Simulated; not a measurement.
# K4ZnAs2, PBE: a self-consistent calculation at fixed positions

Program: an electronic-structure code (development build), plane waves with its own PAW datasets. The cell matches entry 8102969 of the Crystallography Open Database, at 0.987 times its volume per atom.

## Input

Lengths are in Å, energies in eV and positions fractional. Keys for the starting density, mixing and convergence are left out.

```yaml
crystal:
  lattice:
    - [5.727265, 0.0, 0.0]
    - [2.863234, 4.960646, 0.0]
    - [2.863503, 1.653549, 8.915425]
  atoms:
    - { symbol: K, position: [0.7912, 0.7912, 0.6264] }
    - { symbol: K, position: [0.2088, 0.2088, 0.3736] }
    - { symbol: K, position: [0.61521, 0.61521, 0.15437] }
    - { symbol: K, position: [0.38479, 0.38479, 0.84563] }
    - { symbol: Zn, position: [0.0, 0.0, 0.0] }
    - { symbol: As, position: [0.91465, 0.91465, 0.25605] }
    - { symbol: As, position: [0.08535, 0.08535, 0.74395] }
kpoints:
  mp_grid: { grid: [4, 4, 2], shift: [0.0, 0.0, 0.0] }
magnetization:
  spin_polarized: false
scf:
  occupations: { method: fermi_dirac }
  lower_state_search: "off"
hamiltonian:
  pseudopotentials: { kind: paw }
  xc: pbe
basis:
  ecutwfc: 420
```

## Result

- Free energy: -19185.6742 eV per cell, -2740.8106 eV per atom (its zero depends on the PAW datasets)
- Energy extrapolated to zero smearing: -19185.6717 eV per cell
- Valence electrons: 78
- k-points at the start of the run: 20
- Spin: not polarised

Electrons near each atom are the smooth valence density's integral over a sphere (radii in Å: K 1.40, Zn 1.40, As 1.40). The spheres may overlap, only waves up to 11 Å⁻¹ are summed, and the values aren't ionic charges.

| Atom | Electrons |
|---|---|
| K 1 | 7.83 |
| K 2 | 7.83 |
| K 3 | 7.84 |
| K 4 | 7.84 |
| Zn 5 | 11.41 |
| As 6 | 14.05 |
| As 7 | 14.05 |

Long-wave Fourier components of the smooth valence density, as its integral over the cell times exp(-iG·r), in electrons:

| h k l | d, Å | Re | Im |
|---|---|---|---|
| 0 0 1 | 8.915 | 8.10 | 0.00 |
| 0 1 0 | 4.878 | 25.8 | 0.00 |
| 1 0 0 | 4.877 | 25.8 | 0.00 |
| 1 1 1 | 4.877 | 25.8 | 0.00 |
| 0 1 1 | 4.651 | 12.2 | 0.00 |
| 1 0 1 | 4.651 | 12.2 | 0.00 |
| 1 1 0 | 4.650 | 12.2 | 0.00 |
| 0 0 2 | 4.458 | -20.2 | 0.00 |
| 0 1 -1 | 3.984 | -9.08 | 0.00 |
| 1 0 -1 | 3.984 | -9.08 | 0.00 |
| 1 1 2 | 3.984 | -9.08 | 0.00 |
| 0 1 2 | 3.637 | 10.6 | 0.00 |
| 1 0 2 | 3.637 | 10.6 | 0.00 |
| 1 1 -1 | 3.637 | 10.6 | 0.00 |

This state isn't known to be the ground state.
